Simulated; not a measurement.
# Np2O4, PBE +U: a self-consistent calculation at fixed positions

Program: an electronic-structure code (development build), plane waves with its own PAW datasets. The cell is a known structure type with other elements put in, at an estimated volume. It was generated, and needn't be a real material.

## Input

Lengths are in Å, energies in eV and positions fractional. Keys for the starting density, mixing and convergence are left out.

```yaml
crystal:
  lattice:
    - [2.72191862, 2.72191862, 0.0]
    - [-2.72191862, 2.72191862, 0.0]
    - [0.0, 0.0, 5.44383725]
  atoms:
    - { symbol: Np, position: [0.0, 0.0, 0.0], spin: 3.0 }
    - { symbol: Np, position: [0.5, 0.5, 0.5], spin: 3.0 }
    - { symbol: O, position: [0.5, 0.0, 0.25] }
    - { symbol: O, position: [0.0, 0.5, 0.75] }
    - { symbol: O, position: [0.5, 0.0, 0.75] }
    - { symbol: O, position: [0.0, 0.5, 0.25] }
kpoints:
  mp_grid: { grid: [5, 5, 4], shift: [0.0, 0.0, 0.5] }
magnetization:
  spin_polarized: true
scf:
  occupations: { method: fermi_dirac, width: 0.0445 }
hamiltonian:
  pseudopotentials: { kind: paw }
  xc: pbe
  hubbard:
    projectors: all-electron-ortho-atomic
    sites: [{ species: Np, l: f, u_eff: 4.59 }]
basis:
  ecutwfc: 420
```

## Result

- Free energy: -31404.3588 eV per cell, -5234.0598 eV per atom (its zero depends on the PAW datasets)
- Energy extrapolated to zero smearing: -31404.3588 eV per cell
- Valence electrons: 54
- k-points at the start of the run: 50 (the crystal's symmetry wasn't imposed)
- Spin: collinear
- Total spin moment of the cell: about 6.0 μB

Electrons near each atom are the smooth valence density's integral over a sphere (radii in Å: Np 1.40, O 0.95). The spheres may overlap, only waves up to 11 Å⁻¹ are summed, and the values aren't ionic charges. The spin moments are the program's own, from other spheres that don't overlap.

| Atom | Electrons | Spin moment, μB |
|---|---|---|
| Np 1 | 12.01 | 2.70 |
| Np 2 | 12.01 | 2.70 |
| O 3 | 5.75 | -0.02 |
| O 4 | 5.75 | -0.02 |
| O 5 | 5.75 | -0.02 |
| O 6 | 5.75 | -0.02 |

Long-wave Fourier components of the smooth valence density, as the integral over the cell of the density times exp(-iG·r), in electrons:

| h k l | d, Å | Re | Im |
|---|---|---|---|
| 0 1 1 | 3.143 | 13.9 | 0.00 |
| 0 1 -1 | 3.143 | 13.9 | 0.00 |
| 1 0 1 | 3.143 | 13.9 | 0.00 |
| 1 0 -1 | 3.143 | 13.9 | 0.00 |
| 0 0 2 | 2.722 | -5.92 | 0.00 |
| 1 1 0 | 2.722 | -5.92 | 0.00 |
| 1 -1 0 | 2.722 | -5.92 | 0.00 |
| 1 1 2 | 1.925 | 16.6 | 0.00 |
| 1 1 -2 | 1.925 | 16.6 | 0.00 |
| 1 -1 2 | 1.925 | 16.6 | 0.00 |
| 1 -1 -2 | 1.925 | 16.6 | 0.00 |
| 0 2 0 | 1.925 | 16.6 | 0.00 |
| 2 0 0 | 1.925 | 16.6 | 0.00 |
| 0 1 3 | 1.641 | 2.73 | 0.00 |

This state isn't known to be the ground state. An open f shell has many self-consistent states, and a run often ends in a higher one.
